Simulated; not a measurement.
# Nd2O2C2, HSE06: a self-consistent calculation at fixed positions

Program: an electronic-structure code (development build), plane waves with its own PAW datasets. The cell is a known structure type with other elements put in, at an estimated volume. It was generated, and needn't be a real material.

## Input

Lengths are in Å, energies in eV and positions fractional. Keys for the starting density, mixing and convergence are left out.

```yaml
crystal:
  lattice:
    - [3.693787, 0.0, 0.0]
    - [0.0, 3.693787, 0.0]
    - [0.0, 0.0, 6.253291]
  atoms:
    - { symbol: Nd, position: [0.0, 0.5, 0.18], spin: 3.0 }
    - { symbol: Nd, position: [0.5, 0.0, 0.82], spin: -3.0 }
    - { symbol: O, position: [0.0, 0.0, 0.0] }
    - { symbol: O, position: [0.5, 0.5, 0.0] }
    - { symbol: C, position: [0.0, 0.5, 0.64] }
    - { symbol: C, position: [0.5, 0.0, 0.36] }
kpoints:
  mp_grid: { grid: [5, 5, 3], shift: [0, 0, 0] }
magnetization:
  spin_polarized: true
scf:
  occupations: { method: fermi_dirac }
hamiltonian:
  pseudopotentials: { kind: paw }
  xc: hse06
basis:
  ecutwfc: 420
```

## Result

- Free energy: -16301.5110 eV per cell, -2716.9185 eV per atom (its zero depends on the PAW datasets)
- Energy extrapolated to zero smearing: -16301.5110 eV per cell
- Valence electrons: 48
- k-points at the start of the run: 12
- Spin: collinear
- Total spin moment of the cell: about 0.0 μB

Electrons near each atom are the smooth valence density's integral over a sphere (radii in Å: Nd 1.40, O 0.95, C 1.06). The spheres may overlap, only waves up to 11 Å⁻¹ are summed, and the values aren't ionic charges. The spin moments are the program's own, from other spheres that don't overlap.

| Atom | Electrons | Spin moment, μB |
|---|---|---|
| Nd 1 | 11.87 | 2.76 |
| Nd 2 | 11.87 | -2.76 |
| O 3 | 5.93 | 0.00 |
| O 4 | 5.93 | 0.00 |
| C 5 | 3.23 | 1.97 |
| C 6 | 3.23 | -1.97 |

Long-wave Fourier components of the smooth valence density, as its integral over the cell times exp(-iG·r), in electrons:

| h k l | d, Å | Re | Im |
|---|---|---|---|
| 0 0 1 | 6.253 | 16.5 | 0.00 |
| 0 1 1 | 3.180 | 0.00 | 8.98 |
| 0 1 -1 | 3.180 | 0.00 | -8.98 |
| 1 0 1 | 3.180 | 0.00 | -9.00 |
| 1 0 -1 | 3.180 | 0.00 | 8.98 |
| 0 0 2 | 3.127 | -0.27 | 0.00 |
| 1 1 0 | 2.612 | -6.31 | 0.00 |
| 1 -1 0 | 2.612 | -6.31 | 0.00 |
| 1 1 1 | 2.410 | 5.80 | 0.00 |
| 1 1 -1 | 2.410 | 5.79 | 0.00 |
| 1 -1 1 | 2.410 | 5.80 | 0.00 |
| 1 -1 -1 | 2.410 | 5.79 | 0.00 |
| 0 1 2 | 2.386 | 0.00 | 10.3 |
| 0 1 -2 | 2.386 | 0.00 | -10.3 |

A later search on this cell and these settings reached a state 1.4 meV per atom lower, so the state above isn't the ground state. A hybrid can settle in a wrong state on a partly filled d or f shell, so these values are doubtful.
